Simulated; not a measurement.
# O2Te4S4, PBE: a self-consistent calculation at fixed positions

Program: an electronic-structure code (development build), plane waves with its own PAW datasets. The cell is a known structure type with other elements put in, at an estimated volume. It was generated, and needn't be a real material.

## Input

Lengths are in Å, energies in eV and positions fractional. Keys for the starting density, mixing and convergence are left out.

```yaml
crystal:
  lattice:
    - [5.605543, 3.454439, 0.0]
    - [5.605543, -3.454439, 0.0]
    - [0.0, 0.0, -6.113064]
  atoms:
    - { symbol: O, position: [0.217, 0.783, 0.77] }
    - { symbol: O, position: [0.783, 0.217, 0.27] }
    - { symbol: Te, position: [0.326, 0.032, 0.703] }
    - { symbol: Te, position: [0.674, 0.968, 0.203] }
    - { symbol: Te, position: [0.968, 0.674, 0.703] }
    - { symbol: Te, position: [0.032, 0.326, 0.203] }
    - { symbol: S, position: [0.3419, 0.0879, 0.36] }
    - { symbol: S, position: [0.6581, 0.9121, 0.86] }
    - { symbol: S, position: [0.9121, 0.6581, 0.36] }
    - { symbol: S, position: [0.0879, 0.3419, 0.86] }
kpoints:
  mp_grid: { grid: [3, 3, 3], shift: [0.5, 0.5, 0.0] }
magnetization:
  spin_polarized: false
scf:
  occupations: { method: fermi_dirac }
  lower_state_search: "off"
hamiltonian:
  pseudopotentials: { kind: paw }
  xc: pbe
basis:
  ecutwfc: 420
```

## Result

- Free energy: -32637.6078 eV per cell, -3263.7608 eV per atom (its zero depends on the PAW datasets)
- Energy extrapolated to zero smearing: -32637.5149 eV per cell
- Valence electrons: 100
- k-points at the start of the run: 8
- Spin: not polarised

Electrons near each atom are the smooth valence density's integral over a sphere (radii in Å: O 0.95, Te 1.40, S 1.32). The spheres may overlap, only waves up to 11 Å⁻¹ are summed, and the values aren't ionic charges.

| Atom | Electrons |
|---|---|
| O 1 | 5.57 |
| O 2 | 5.57 |
| Te 3 | 14.84 |
| Te 4 | 14.84 |
| Te 5 | 14.84 |
| Te 6 | 14.84 |
| S 7 | 6.20 |
| S 8 | 6.20 |
| S 9 | 6.20 |
| S 10 | 6.20 |

Long-wave Fourier components of the smooth valence density, as its integral over the cell times exp(-iG·r), in electrons:

| h k l | d, Å | Re | Im |
|---|---|---|---|
| 0 1 0 | 5.882 | 19.2 | 0.00 |
| 1 0 0 | 5.882 | 19.2 | 0.00 |
| 1 1 0 | 5.606 | -39.0 | 0.00 |
| 0 1 1 | 4.238 | -23.8 | -4.94 |
| 0 1 -1 | 4.238 | 23.8 | -4.94 |
| 1 0 1 | 4.238 | 23.8 | 4.94 |
| 1 0 -1 | 4.238 | -23.8 | 4.94 |
| 1 -1 0 | 3.454 | -20.5 | 0.00 |
| 1 2 0 | 3.287 | -26.9 | 0.00 |
| 2 1 0 | 3.287 | -26.9 | 0.00 |
| 0 0 2 | 3.057 | -41.9 | -8.08 |
| 1 -1 1 | 3.007 | 29.6 | 16.7 |
| 1 -1 -1 | 3.007 | -29.6 | 16.7 |
| 0 2 0 | 2.941 | -1.54 | 0.00 |

This state isn't known to be the ground state.
